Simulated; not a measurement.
# Sn2Y2Au2, a composed functional: a self-consistent calculation at fixed positions

Program: an electronic-structure code (development build), plane waves with its own PAW datasets. The cell matches entry 1510305 of the Crystallography Open Database, at 1.048 times its volume per atom.

## Input

Lengths are in Å, energies in eV and positions fractional. Keys for the starting density, mixing and convergence are left out.

```yaml
crystal:
  lattice:
    - [2.354151, 4.077508, 0.0]
    - [-2.354151, 4.077508, 0.0]
    - [0.0, 0.0, 7.488388]
  atoms:
    - { symbol: Sn, position: [0.6667, 0.6666, 0.47249] }
    - { symbol: Sn, position: [0.3334, 0.3333, 0.97249] }
    - { symbol: "Y", position: [0.0, 0.0, 0.2498] }
    - { symbol: "Y", position: [0.0, 0.0, 0.7498] }
    - { symbol: Au, position: [0.6667, 0.6666, 0.07] }
    - { symbol: Au, position: [0.3334, 0.3333, 0.57] }
kpoints:
  mp_grid: { grid: [3, 3, 1], shift: [0, 0, 0] }
magnetization:
  spin_polarized: false
scf:
  occupations: { method: fermi_dirac, width: 0.1028 }
hamiltonian:
  pseudopotentials: { kind: paw }
  xc:
    exchange: pbe
    correlation: pbe
    exx: { coeff: 0.189, omega: 0.185 }
basis:
  ecutwfc: 420
```

## Result

The hybrid ran on the mesh above. Its free energy and density were then corrected to a 5×5×3 mesh, by adding the change that a PBE run showed between the two meshes.

- Free energy: -46064.2192 eV per cell, -7677.3699 eV per atom (its zero depends on the PAW datasets)
- Valence electrons: 88
- k-points at the start of the run: 4
- Spin: not polarised

Electrons near each atom are the smooth valence density's integral over a sphere (radii in Å: Sn 1.40, Y 1.40, Au 1.40). The spheres may overlap, only waves up to 11 Å⁻¹ are summed, and the values aren't ionic charges.

| Atom | Electrons |
|---|---|
| Sn 1 | 12.35 |
| Sn 2 | 12.35 |
| Y 3 | 8.79 |
| Y 4 | 8.79 |
| Au 5 | 17.95 |
| Au 6 | 17.95 |

Long-wave Fourier components of the smooth valence density, as its integral over the cell times exp(-iG·r), in electrons:

| h k l | d, Å | Re | Im |
|---|---|---|---|
| 0 1 0 | 4.077 | -10.8 | -0.01 |
| 1 0 0 | 4.077 | -10.8 | 0.01 |
| 1 1 0 | 4.077 | -10.8 | 0.00 |
| 0 0 2 | 3.744 | 22.8 | -14.8 |
| 0 1 1 | 3.581 | 12.7 | 5.09 |
| 0 1 -1 | 3.581 | -12.7 | 5.08 |
| 1 0 1 | 3.581 | 12.7 | 5.08 |
| 1 0 -1 | 3.581 | -12.7 | 5.09 |
| 1 1 1 | 3.581 | -12.7 | -5.09 |
| 1 1 -1 | 3.581 | 12.7 | -5.09 |
| 0 1 2 | 2.758 | -23.3 | 5.68 |
| 0 1 -2 | 2.758 | -23.3 | -5.69 |
| 1 0 2 | 2.758 | -23.3 | 5.69 |
| 1 0 -2 | 2.758 | -23.3 | -5.68 |

This state isn't known to be the ground state.
